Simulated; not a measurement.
# Tb3ErPt4Ga4, a composed functional: a self-consistent calculation at fixed positions

Program: an electronic-structure code (development build), plane waves with its own PAW datasets. The cell is a crystal's, with a point defect. It was generated, and needn't be a real material.

## Input

Lengths are in Å, energies in eV and positions fractional. Keys for the starting density, mixing and convergence are left out.

```yaml
crystal:
  lattice:
    - [6.671088, -0.017822, -0.002228]
    - [-0.011384, 4.290683, -0.0046]
    - [-0.002465, -0.007969, 7.374339]
  atoms:
    - { symbol: Tb, position: [0.984253, 0.251072, 0.707636] }
    - { symbol: Tb, position: [0.504264, 0.736251, 0.190451] }
    - { symbol: Tb, position: [0.495678, 0.241322, 0.809919] }
    - { symbol: Er, position: [0.012694, 0.746803, 0.297997] }
    - { symbol: Pt, position: [0.206308, 0.251842, 0.106246] }
    - { symbol: Pt, position: [0.272415, 0.769079, 0.621789] }
    - { symbol: Pt, position: [0.714986, 0.262102, 0.373986] }
    - { symbol: Pt, position: [0.760673, 0.74699, 0.903145] }
    - { symbol: Ga, position: [0.290706, 0.25382, 0.416028] }
    - { symbol: Ga, position: [0.148275, 0.773942, 0.897912] }
    - { symbol: Ga, position: [0.815451, 0.259844, 0.081571] }
    - { symbol: Ga, position: [0.675862, 0.770805, 0.592335] }
kpoints:
  mp_grid: { grid: [3, 4, 3], shift: [0.0, 0.5, 0.0] }
magnetization:
  spin_polarized: false
scf:
  occupations: { method: fermi_dirac }
  lower_state_search: standard
hamiltonian:
  pseudopotentials: { kind: paw }
  xc: { exchange: r2scan, correlation: pbesol }
basis:
  ecutwfc: 500
```

## Result

- Free energy: -107390.0955 eV per cell, -8949.1746 eV per atom (its zero depends on the PAW datasets)
- Energy extrapolated to zero smearing: -107389.7753 eV per cell
- Valence electrons: 203
- k-points at the start of the run: 18
- Spin: not polarised

Electrons near each atom are the smooth valence density's integral over a sphere (radii in Å: Tb 1.40, Er 1.40, Pt 1.40, Ga 1.40). The spheres may overlap, only waves up to 11 Å⁻¹ are summed, and the values aren't ionic charges.

| Atom | Electrons |
|---|---|
| Tb 1 | 16.99 |
| Tb 2 | 16.99 |
| Tb 3 | 16.99 |
| Er 4 | 20.14 |
| Pt 5 | 17.34 |
| Pt 6 | 17.41 |
| Pt 7 | 17.28 |
| Pt 8 | 17.46 |
| Ga 9 | 12.46 |
| Ga 10 | 12.75 |
| Ga 11 | 12.74 |
| Ga 12 | 12.44 |

Long-wave Fourier components of the smooth valence density, as its integral over the cell times exp(-iG·r), in electrons:

| h k l | d, Å | Re | Im |
|---|---|---|---|
| 0 0 1 | 7.374 | 4.73 | -1.99 |
| 1 0 0 | 6.671 | 6.09 | 0.90 |
| 1 0 -1 | 4.949 | 2.34 | 7.48 |
| 1 0 1 | 4.946 | 3.51 | 0.77 |
| 0 1 0 | 4.291 | 1.35 | 2.72 |
| 0 1 -1 | 3.712 | 0.50 | -7.39 |
| 0 1 1 | 3.705 | -2.50 | 4.20 |
| 0 0 2 | 3.687 | -19.7 | 2.70 |
| 1 -1 0 | 3.617 | -0.32 | -4.40 |
| 1 1 0 | 3.600 | 0.46 | -1.51 |
| 2 0 0 | 3.336 | -15.6 | -11.7 |
| 1 -1 1 | 3.250 | 6.23 | -1.71 |
| 1 -1 -1 | 3.246 | 9.99 | 1.89 |
| 1 1 -1 | 3.238 | -8.73 | -1.17 |

This state isn't known to be the ground state.
